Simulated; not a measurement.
# Co2Sb2S2, PBE: a self-consistent calculation at fixed positions

Program: an electronic-structure code (development build), plane waves with its own PAW datasets. The cell is strained, with displaced atoms. It was generated, and needn't be a real material.

## Input

Lengths are in Å, energies in eV and positions fractional. Keys for the starting density, mixing and convergence are left out.

```yaml
crystal:
  lattice:
    - [4.874521, 0.035205, -0.038323]
    - [0.042278, 5.924215, -0.028293]
    - [-0.028374, -0.017444, 3.604691]
  atoms:
    - { symbol: Co, position: [0.27916, 0.005617, 0.014619] }
    - { symbol: Co, position: [0.723367, 0.496638, 0.49338] }
    - { symbol: Sb, position: [0.038435, 0.373914, 0.016364] }
    - { symbol: Sb, position: [0.952821, 0.86948, 0.500197] }
    - { symbol: S, position: [0.45467, 0.629852, 0.015079] }
    - { symbol: S, position: [0.544851, 0.13401, 0.501895] }
kpoints:
  mp_grid: { grid: [4, 3, 5], shift: [0.0, 0.0, 0.5] }
magnetization:
  spin_polarized: false
scf:
  occupations: { method: fermi_dirac }
  lower_state_search: "off"
hamiltonian:
  pseudopotentials: { kind: paw }
  xc: pbe
basis:
  ecutwfc: 420
```

## Result

- Free energy: -25027.4164 eV per cell, -4171.2361 eV per atom (its zero depends on the PAW datasets)
- Energy extrapolated to zero smearing: -25027.3920 eV per cell
- Valence electrons: 76
- k-points at the start of the run: 31
- Spin: not polarised

Electrons near each atom are the smooth valence density's integral over a sphere (radii in Å: Co 1.39, Sb 1.40, S 1.32). The spheres may overlap, only waves up to 11 Å⁻¹ are summed, and the values aren't ionic charges.

| Atom | Electrons |
|---|---|
| Co 1 | 17.04 |
| Co 2 | 17.13 |
| Sb 3 | 13.24 |
| Sb 4 | 13.21 |
| S 5 | 5.41 |
| S 6 | 5.43 |

Long-wave Fourier components of the smooth valence density, as its integral over the cell times exp(-iG·r), in electrons:

| h k l | d, Å | Re | Im |
|---|---|---|---|
| 0 1 0 | 5.924 | -0.36 | -0.73 |
| 1 0 0 | 4.874 | 9.32 | 0.66 |
| 1 1 0 | 3.790 | -3.21 | -22.1 |
| 1 -1 0 | 3.737 | 2.28 | -22.6 |
| 0 0 1 | 3.604 | -0.11 | -3.13 |
| 0 1 -1 | 3.092 | 9.93 | -9.47 |
| 0 1 1 | 3.066 | 8.92 | -9.01 |
| 0 2 0 | 2.962 | 23.9 | 12.0 |
| 1 0 -1 | 2.920 | 0.80 | -30.1 |
| 1 0 1 | 2.877 | -0.98 | -30.5 |
| 1 1 -1 | 2.636 | -10.1 | -14.5 |
| 1 -1 -1 | 2.602 | -10.8 | 12.9 |
| 1 1 1 | 2.588 | -14.1 | -12.9 |
| 1 -1 1 | 2.587 | -12.1 | 13.6 |

This state isn't known to be the ground state.
